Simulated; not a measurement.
# K4Zr2, PBE: a self-consistent calculation at fixed positions

Program: an electronic-structure code (development build), plane waves with its own PAW datasets. The cell is a known structure type with other elements put in, at an estimated volume, with no exact symmetry. It was generated, and needn't be a real material.

## Input

Lengths are in Å, energies in eV and positions fractional. Keys for the starting density, mixing and convergence are left out.

```yaml
crystal:
  lattice:
    - [3.39149023, 5.88914074, -0.07472559]
    - [3.41182942, -5.90089493, 0.11382038]
    - [-0.0412267, 0.11490997, -7.12134483]
  atoms:
    - { symbol: K, position: [0.646933, 0.345749, 0.761225] }
    - { symbol: K, position: [0.347662, 0.662428, 0.249404] }
    - { symbol: Zr, position: [0.355843, 0.693413, 0.76238] }
    - { symbol: Zr, position: [0.672118, 0.3558, 0.243102] }
    - { symbol: K, position: [0.002633, 0.002074, 0.982257] }
    - { symbol: K, position: [0.989263, 0.017672, 0.489121] }
kpoints:
  mp_grid: { grid: [3, 3, 3], shift: [0.0, 0.5, 0.5] }
magnetization:
  spin_polarized: false
scf:
  occupations: { method: fermi_dirac }
  lower_state_search: "off"
hamiltonian:
  pseudopotentials: { kind: paw }
  xc: pbe
basis:
  ecutwfc: 420
```

## Result

- Free energy: -14510.2891 eV per cell, -2418.3815 eV per atom (its zero depends on the PAW datasets)
- Energy extrapolated to zero smearing: -14510.0273 eV per cell
- Valence electrons: 60
- k-points at the start of the run: 14
- Spin: not polarised

Electrons near each atom are the smooth valence density's integral over a sphere (radii in Å: K 1.40, Zr 1.40). The spheres may overlap, only waves up to 11 Å⁻¹ are summed, and the values aren't ionic charges.

| Atom | Electrons |
|---|---|
| K 1 | 7.86 |
| K 2 | 7.86 |
| Zr 3 | 9.75 |
| Zr 4 | 9.74 |
| K 5 | 7.83 |
| K 6 | 7.82 |

Long-wave Fourier components of the smooth valence density, as its integral over the cell times exp(-iG·r), in electrons:

| h k l | d, Å | Re | Im |
|---|---|---|---|
| 0 0 1 | 7.118 | 1.82 | 0.29 |
| 0 1 0 | 5.900 | -2.70 | 0.76 |
| 1 -1 0 | 5.893 | 0.41 | 0.46 |
| 1 0 0 | 5.884 | -4.53 | 1.16 |
| 1 -1 1 | 4.612 | -2.92 | -1.55 |
| 0 1 -1 | 4.602 | 2.63 | -1.66 |
| 1 0 1 | 4.549 | 2.36 | -1.50 |
| 1 0 -1 | 4.521 | -4.09 | 0.71 |
| 0 1 1 | 4.486 | -3.94 | 2.83 |
| 1 -1 -1 | 4.469 | 1.66 | -1.23 |
| 0 0 2 | 3.559 | -13.5 | 3.26 |
| 1 -2 0 | 3.407 | 34.6 | 5.28 |
| 1 1 0 | 3.401 | 35.0 | -3.68 |
| 2 -1 0 | 3.397 | 34.7 | 1.60 |

This state isn't known to be the ground state.
